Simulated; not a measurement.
# Pt3V, a composed functional: a self-consistent calculation at fixed positions

Program: an electronic-structure code (development build), plane waves with its own PAW datasets. The cell matches entry 1523068 of the Crystallography Open Database, at 1.013 times its volume per atom.

## Input

Lengths are in Å, energies in eV and positions fractional. Keys for the starting density, mixing and convergence are left out.

```yaml
crystal:
  lattice:
    - [-1.92753465, 1.92753465, 3.91431627]
    - [1.92753465, -1.92753465, 3.91431627]
    - [1.92753465, 1.92753465, -3.91431627]
  atoms:
    - { symbol: Pt, position: [0.75, 0.25, 0.5] }
    - { symbol: Pt, position: [0.25, 0.75, 0.5] }
    - { symbol: Pt, position: [0.5, 0.5, 0.0] }
    - { symbol: V, position: [0.0, 0.0, 0.0] }
kpoints:
  mp_grid: { grid: [5, 5, 7], shift: [0.0, 0.0, 0.5] }
magnetization:
  spin_polarized: false
scf:
  occupations: { method: cold, width: 0.0126 }
  lower_state_search: "off"
hamiltonian:
  pseudopotentials: { kind: paw }
  xc: { exchange: { rpw86: 0.26, slater: 0.74 }, correlation: lda }
basis:
  ecutwfc: 420
```

## Result

- Free energy: -39971.4593 eV per cell, -9992.8648 eV per atom (its zero depends on the PAW datasets)
- Energy extrapolated to zero smearing: -39971.4592 eV per cell
- Valence electrons: 67
- k-points at the start of the run: 54
- Spin: not polarised

Electrons near each atom are the smooth valence density's integral over a sphere (radii in Å: Pt 1.40, V 1.40). The spheres may overlap, only waves up to 11 Å⁻¹ are summed, and the values aren't ionic charges.

| Atom | Electrons |
|---|---|
| Pt 1 | 17.21 |
| Pt 2 | 17.21 |
| Pt 3 | 17.22 |
| V 4 | 12.28 |

Long-wave Fourier components of the smooth valence density, as its integral over the cell times exp(-iG·r), in electrons:

| h k l | d, Å | Re | Im |
|---|---|---|---|
| 1 1 -1 | 3.914 | -3.42 | 0.00 |
| 1 0 0 | 3.458 | -3.07 | 0.00 |
| 0 1 0 | 3.458 | -3.07 | 0.00 |
| 0 1 -1 | 3.458 | -3.07 | 0.00 |
| 1 0 -1 | 3.458 | -3.07 | 0.00 |
| 0 0 1 | 2.726 | -2.14 | 0.00 |
| 1 -1 0 | 2.726 | -2.14 | 0.00 |
| 1 1 0 | 2.237 | 29.3 | 0.00 |
| 0 2 -1 | 2.237 | 29.2 | 0.00 |
| 1 1 -2 | 2.237 | 29.3 | 0.00 |
| 2 0 -1 | 2.237 | 29.2 | 0.00 |
| 1 2 -1 | 2.161 | -1.09 | 0.00 |
| 1 2 -2 | 2.161 | -1.10 | 0.00 |
| 2 1 -2 | 2.161 | -1.10 | 0.00 |

This state isn't known to be the ground state.
